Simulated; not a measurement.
# Cl6Dy2, PBEsol +U: a self-consistent calculation at fixed positions

Program: an electronic-structure code (development build), plane waves with its own PAW datasets. The cell is strained, with displaced atoms. It was generated, and needn't be a real material.

## Input

Lengths are in Å, energies in eV and positions fractional. Keys for the starting density, mixing and convergence are left out.

```yaml
crystal:
  lattice:
    - [3.727437, -0.070842, -0.035827]
    - [1.973388, -6.24216, 0.088768]
    - [0.079869, 0.153626, -8.512977]
  symmetry: { detect: false, time_reversal: true }
  atoms:
    - { symbol: Cl, position: [0.581994, 0.834808, 0.760266] }
    - { symbol: Cl, position: [0.413081, 0.184269, 0.240646] }
    - { symbol: Cl, position: [0.174009, 0.695345, 0.44486] }
    - { symbol: Cl, position: [0.823833, 0.31081, 0.936764] }
    - { symbol: Cl, position: [0.847023, 0.293365, 0.578189] }
    - { symbol: Cl, position: [0.1458, 0.712769, 0.0483] }
    - { symbol: Dy, position: [0.224325, 0.501659, 0.753056] }
    - { symbol: Dy, position: [0.766638, 0.493022, 0.257605] }
kpoints:
  mp_grid: { grid: [5, 3, 2], shift: [0.0, 0.5, 0.0] }
magnetization:
  spin_polarized: false
scf:
  occupations: { method: fermi_dirac }
hamiltonian:
  pseudopotentials: { kind: paw }
  xc: pbesol
  hubbard:
    projectors: all-electron-ortho-atomic
    sites: [{ species: Dy, l: f, u_eff: 2.31 }]
basis:
  ecutwfc: 420
```

## Result

- Free energy: -27363.0940 eV per cell, -3420.3867 eV per atom (its zero depends on the PAW datasets)
- Energy extrapolated to zero smearing: -27362.8882 eV per cell
- Valence electrons: 82
- k-points at the start of the run: 16
- Spin: not polarised

Electrons near each atom are the smooth valence density's integral over a sphere (radii in Å: Cl 1.28, Dy 1.40). The spheres may overlap, only waves up to 11 Å⁻¹ are summed, and the values aren't ionic charges.

| Atom | Electrons |
|---|---|
| Cl 1 | 6.16 |
| Cl 2 | 6.21 |
| Cl 3 | 6.23 |
| Cl 4 | 6.22 |
| Cl 5 | 6.23 |
| Cl 6 | 6.17 |
| Dy 7 | 17.76 |
| Dy 8 | 17.73 |

Eigenvalues of the Hubbard occupation matrices (for one spin):

- Dy 7 4f: 0.15 0.23 0.28 1.00 1.00 1.00 1.00
- Dy 8 4f: 0.04 0.06 0.59 1.00 1.00 1.00 1.00

Long-wave Fourier components of the smooth valence density, as the integral over the cell of the density times exp(-iG·r), in electrons:

| h k l | d, Å | Re | Im |
|---|---|---|---|
| 0 0 1 | 8.508 | 0.65 | 1.45 |
| 0 1 0 | 6.200 | -36.4 | -0.75 |
| 0 1 -1 | 5.098 | 3.61 | 0.18 |
| 0 1 1 | 4.928 | -2.17 | 0.34 |
| 0 0 2 | 4.254 | -26.1 | 1.86 |
| 1 1 0 | 3.605 | 1.05 | 0.14 |
| 0 1 -2 | 3.568 | 22.0 | 4.54 |
| 1 0 0 | 3.532 | 5.22 | 0.14 |
| 0 1 2 | 3.451 | 18.5 | -0.17 |
| 1 1 1 | 3.330 | -18.1 | 0.23 |
| 1 1 -1 | 3.308 | 17.3 | 1.92 |
| 1 0 1 | 3.296 | 17.1 | 0.95 |
| 1 0 -1 | 3.229 | -17.3 | -1.27 |
| 0 2 0 | 3.100 | 9.72 | 1.85 |

This state isn't known to be the ground state. Spin polarisation was switched off, and a magnetic state may lie much lower.
